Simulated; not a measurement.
# ReF3K, HSE06: a self-consistent calculation at fixed positions

Program: an electronic-structure code (development build), plane waves with its own PAW datasets. The cell is a known structure type with other elements put in, then strained and with its atoms displaced. It was generated, and needn't be a real material.

## Input

Lengths are in Å, energies in eV and positions fractional. Keys for the starting density, mixing and convergence are left out.

```yaml
crystal:
  lattice:
    - [4.09557, 0.002644, -0.001144]
    - [0.002644, 4.099783, -0.005258]
    - [-0.001144, -0.005258, 4.091594]
  atoms:
    - { symbol: Re, position: [0.502487, 0.488003, 0.495759], spin: 2.0 }
    - { symbol: F, position: [0.49776, 0.505669, 0.007913], spin: 0.0 }
    - { symbol: F, position: [0.005362, 0.495635, 0.493245], spin: 0.0 }
    - { symbol: F, position: [0.49928, 0.99906, 0.502763], spin: 0.0 }
    - { symbol: K, position: [0.009631, 0.016321, 0.996034], spin: 0.0 }
kpoints:
  mp_grid: { grid: [5, 5, 5], shift: [0, 0, 0] }
magnetization:
  spin_polarized: true
scf:
  occupations: { method: cold, width: 0.1898 }
hamiltonian:
  pseudopotentials: { kind: paw }
  xc: hse06
basis:
  ecutwfc: 420
```

## Result

- Free energy: -14830.4408 eV per cell, -2966.0882 eV per atom (its zero depends on the PAW datasets)
- Energy extrapolated to zero smearing: -14830.4419 eV per cell
- Valence electrons: 45
- k-points at the start of the run: 63
- Spin: collinear
- Total spin moment of the cell: about 1.0 μB

Electrons near each atom are the smooth valence density's integral over a sphere (radii in Å: Re 1.40, F 0.96, K 1.40). The spheres may overlap, only waves up to 11 Å⁻¹ are summed, and the values aren't ionic charges. The spin moments are the program's own, from other spheres that don't overlap.

| Atom | Electrons | Spin moment, μB |
|---|---|---|
| Re 1 | 14.02 | 0.49 |
| F 2 | 6.83 | 0.03 |
| F 3 | 6.83 | 0.03 |
| F 4 | 6.83 | 0.03 |
| K 5 | 7.84 | 0.00 |

Long-wave Fourier components of the smooth valence density, as its integral over the cell times exp(-iG·r), in electrons:

| h k l | d, Å | Re | Im |
|---|---|---|---|
| 0 1 0 | 4.100 | -10.5 | -1.37 |
| 1 0 0 | 4.096 | -10.5 | -0.54 |
| 0 0 1 | 4.092 | -10.5 | -0.58 |
| 0 1 -1 | 2.900 | 7.55 | -0.51 |
| 1 1 0 | 2.899 | 7.51 | -0.45 |
| 1 -1 0 | 2.896 | 7.37 | 0.08 |
| 1 0 -1 | 2.895 | 7.58 | -0.57 |
| 1 0 1 | 2.894 | 7.40 | -0.01 |
| 0 1 1 | 2.892 | 7.35 | 1.33 |
| 1 1 -1 | 2.368 | 11.6 | -0.91 |
| 1 -1 1 | 2.365 | 11.7 | 0.49 |
| 1 1 1 | 2.363 | 11.7 | -1.28 |
| 1 -1 -1 | 2.362 | 11.7 | 0.86 |
| 0 2 0 | 2.050 | 20.0 | 0.08 |

This state isn't known to be the ground state.
